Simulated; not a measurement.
# Er2Hg2, a composed functional: a self-consistent calculation at fixed positions

Program: an electronic-structure code (development build), plane waves with its own PAW datasets. The cell is a crystal's, with a point defect. It was generated, and needn't be a real material.

## Input

Lengths are in Å, energies in eV and positions fractional. Keys for the starting density, mixing and convergence are left out.

```yaml
crystal:
  lattice:
    - [3.748817, 0.009512, -3.767291]
    - [-0.002835, 3.927175, -0.012347]
    - [3.783913, -0.015183, 3.802387]
  atoms:
    - { symbol: Er, position: [0.995226, 0.995362, 0.993409] }
    - { symbol: Hg, position: [0.492917, 0.006386, 0.504235] }
    - { symbol: Hg, position: [0.006557, 0.498883, 0.511264] }
    - { symbol: Er, position: [0.494992, 0.507928, 0.012803] }
kpoints:
  mp_grid: { grid: [4, 5, 4], shift: [0.0, 0.0, 0.5] }
magnetization:
  spin_polarized: false
scf:
  occupations: { method: gaussian, width: 0.0256 }
  lower_state_search: standard
hamiltonian:
  pseudopotentials: { kind: paw }
  xc: { exchange: r2scan, correlation: pbesol }
basis:
  ecutwfc: 500
```

## Result

- Free energy: -51900.2161 eV per cell, -12975.0540 eV per atom (its zero depends on the PAW datasets)
- Energy extrapolated to zero smearing: -51900.2048 eV per cell
- Valence electrons: 84
- k-points at the start of the run: 40
- Spin: not polarised

Electrons near each atom are the smooth valence density's integral over a sphere (radii in Å: Er 1.40, Hg 1.40). The spheres may overlap, only waves up to 11 Å⁻¹ are summed, and the values aren't ionic charges.

| Atom | Electrons |
|---|---|
| Er 1 | 19.95 |
| Hg 2 | 18.57 |
| Hg 3 | 18.57 |
| Er 4 | 19.95 |

Long-wave Fourier components of the smooth valence density, as the integral over the cell of the density times exp(-iG·r), in electrons:

| h k l | d, Å | Re | Im |
|---|---|---|---|
| 0 0 1 | 5.364 | 3.43 | 0.93 |
| 1 0 0 | 5.315 | 0.00 | -1.48 |
| 0 1 0 | 3.927 | 0.00 | 0.61 |
| 1 0 -1 | 3.785 | 0.07 | -1.44 |
| 1 0 1 | 3.766 | 0.07 | 3.88 |
| 0 1 -1 | 3.177 | -0.03 | 0.56 |
| 1 1 0 | 3.164 | 3.58 | 1.00 |
| 0 1 1 | 3.160 | 0.09 | 3.04 |
| 1 -1 0 | 3.153 | 3.62 | 0.75 |
| 1 1 -1 | 2.734 | 50.2 | 1.87 |
| 1 -1 1 | 2.720 | 49.9 | -0.11 |
| 1 -1 -1 | 2.716 | 49.7 | 3.16 |
| 1 1 1 | 2.716 | 49.8 | -1.43 |
| 0 0 2 | 2.682 | 49.1 | -3.23 |

This state isn't known to be the ground state. Spin polarisation was switched off, and a magnetic state may lie much lower.
